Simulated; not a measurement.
# Mn2Bi2, a composed functional: a self-consistent calculation at fixed positions

Program: an electronic-structure code (development build), plane waves with its own PAW datasets. The cell is strained, with displaced atoms. It was generated, and needn't be a real material.

## Input

Lengths are in Å, energies in eV and positions fractional. Keys for the starting density, mixing and convergence are left out.

```yaml
crystal:
  lattice:
    - [4.372512, 0.001998, 0.000187]
    - [-2.184526, 3.786569, 0.00073]
    - [0.000267, 0.001353, 6.219211]
  atoms:
    - { symbol: Mn, position: [0.004378, 0.98963, 0.996594] }
    - { symbol: Mn, position: [0.001285, 0.984838, 0.494522] }
    - { symbol: Bi, position: [0.332872, 0.664062, 0.236806] }
    - { symbol: Bi, position: [0.654886, 0.326912, 0.745715] }
kpoints:
  mp_grid: { grid: [5, 5, 3], shift: [0.5, 0.5, 0.5] }
magnetization:
  spin_polarized: false
scf:
  occupations: { method: fermi_dirac }
  lower_state_search: "off"
hamiltonian:
  pseudopotentials: { kind: paw }
  xc: { exchange: slater, correlation: pbe }
basis:
  ecutwfc: 420
```

## Result

- Free energy: -31599.3112 eV per cell, -7899.8278 eV per atom (its zero depends on the PAW datasets)
- Energy extrapolated to zero smearing: -31599.0846 eV per cell
- Valence electrons: 60
- k-points at the start of the run: 38
- Spin: not polarised

Electrons near each atom are the smooth valence density's integral over a sphere (radii in Å: Mn 1.40, Bi 1.40). The spheres may overlap, only waves up to 11 Å⁻¹ are summed, and the values aren't ionic charges.

| Atom | Electrons |
|---|---|
| Mn 1 | 14.07 |
| Mn 2 | 14.03 |
| Bi 3 | 12.74 |
| Bi 4 | 12.74 |

Long-wave Fourier components of the smooth valence density, as the integral over the cell of the density times exp(-iG·r), in electrons:

| h k l | d, Å | Re | Im |
|---|---|---|---|
| 0 0 1 | 6.219 | 0.71 | -0.14 |
| 1 0 0 | 3.788 | 13.1 | -0.82 |
| 0 1 0 | 3.788 | 13.8 | 1.61 |
| 1 -1 0 | 3.785 | 13.9 | -2.40 |
| 1 0 1 | 3.236 | -14.5 | -1.71 |
| 0 1 1 | 3.236 | 14.5 | 0.74 |
| 1 0 -1 | 3.235 | 14.0 | -0.30 |
| 0 1 -1 | 3.234 | -14.9 | 0.21 |
| 1 -1 -1 | 3.234 | -15.0 | 0.93 |
| 1 -1 1 | 3.233 | 14.5 | 0.92 |
| 0 0 2 | 3.110 | 4.84 | -0.62 |
| 1 0 2 | 2.404 | 23.2 | 1.49 |
| 0 1 2 | 2.404 | 23.7 | 3.27 |
| 1 0 -2 | 2.403 | 24.4 | -1.78 |

This state isn't known to be the ground state. Spin polarisation was switched off, and a magnetic state may lie much lower.
